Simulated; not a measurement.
# Al2K2O4, r2SCAN: a self-consistent calculation at fixed positions

Program: an electronic-structure code (development build), plane waves with its own PAW datasets. The cell is strained, with displaced atoms. It was generated, and needn't be a real material.

## Input

Lengths are in Å, energies in eV and positions fractional. Keys for the starting density, mixing and convergence are left out.

```yaml
crystal:
  lattice:
    - [0.005163, 3.812064, 3.787357]
    - [3.840754, 0.012228, 3.780292]
    - [3.807076, 3.771321, 0.045907]
  atoms:
    - { symbol: Al, position: [0.127921, 0.145019, 0.122145] }
    - { symbol: Al, position: [0.88117, 0.85585, 0.883134] }
    - { symbol: K, position: [0.366316, 0.36402, 0.389271] }
    - { symbol: K, position: [0.653818, 0.628019, 0.601457] }
    - { symbol: O, position: [0.998822, 0.973249, 0.998701] }
    - { symbol: O, position: [0.503454, 0.971417, 0.039067] }
    - { symbol: O, position: [0.018482, 0.001433, 0.508404] }
    - { symbol: O, position: [0.989434, 0.507568, 0.98844] }
kpoints:
  mp_grid: { grid: [4, 4, 4], shift: [0.5, 0.0, 0.5] }
magnetization:
  spin_polarized: false
scf:
  occupations: { method: gaussian, width: 0.0311 }
  lower_state_search: "off"
hamiltonian:
  pseudopotentials: { kind: paw }
  xc: r2scan
basis:
  ecutwfc: 500
```

## Result

- Free energy: -6449.1449 eV per cell, -806.1431 eV per atom (its zero depends on the PAW datasets)
- Energy extrapolated to zero smearing: -6449.1449 eV per cell
- Valence electrons: 48
- k-points at the start of the run: 32
- Spin: not polarised

Electrons near each atom are the smooth valence density's integral over a sphere (radii in Å: Al 1.40, K 1.40, O 0.95). The spheres may overlap, only waves up to 11 Å⁻¹ are summed, and the values aren't ionic charges.

| Atom | Electrons |
|---|---|
| Al 1 | 5.53 |
| Al 2 | 7.35 |
| K 3 | 7.83 |
| K 4 | 7.84 |
| O 5 | 5.93 |
| O 6 | 5.94 |
| O 7 | 5.96 |
| O 8 | 6.06 |

Long-wave Fourier components of the smooth valence density, as the integral over the cell of the density times exp(-iG·r), in electrons:

| h k l | d, Å | Re | Im |
|---|---|---|---|
| 1 1 1 | 4.400 | -3.23 | 2.00 |
| 1 0 0 | 4.392 | 4.71 | 0.36 |
| 0 1 0 | 4.380 | 3.66 | 1.93 |
| 0 0 1 | 4.329 | 2.40 | -0.93 |
| 0 1 1 | 3.821 | 0.69 | 0.84 |
| 1 0 1 | 3.785 | 0.29 | 3.10 |
| 1 1 0 | 3.760 | -2.15 | -0.58 |
| 1 -1 0 | 2.699 | 9.48 | -1.59 |
| 1 2 1 | 2.694 | -9.64 | 2.02 |
| 2 1 1 | 2.687 | -9.29 | 1.63 |
| 1 1 2 | 2.679 | -9.38 | 0.41 |
| 1 0 -1 | 2.667 | 9.26 | -1.52 |
| 0 1 -1 | 2.649 | 8.75 | 2.74 |
| 0 2 1 | 2.307 | 12.2 | 2.30 |

This state isn't known to be the ground state.
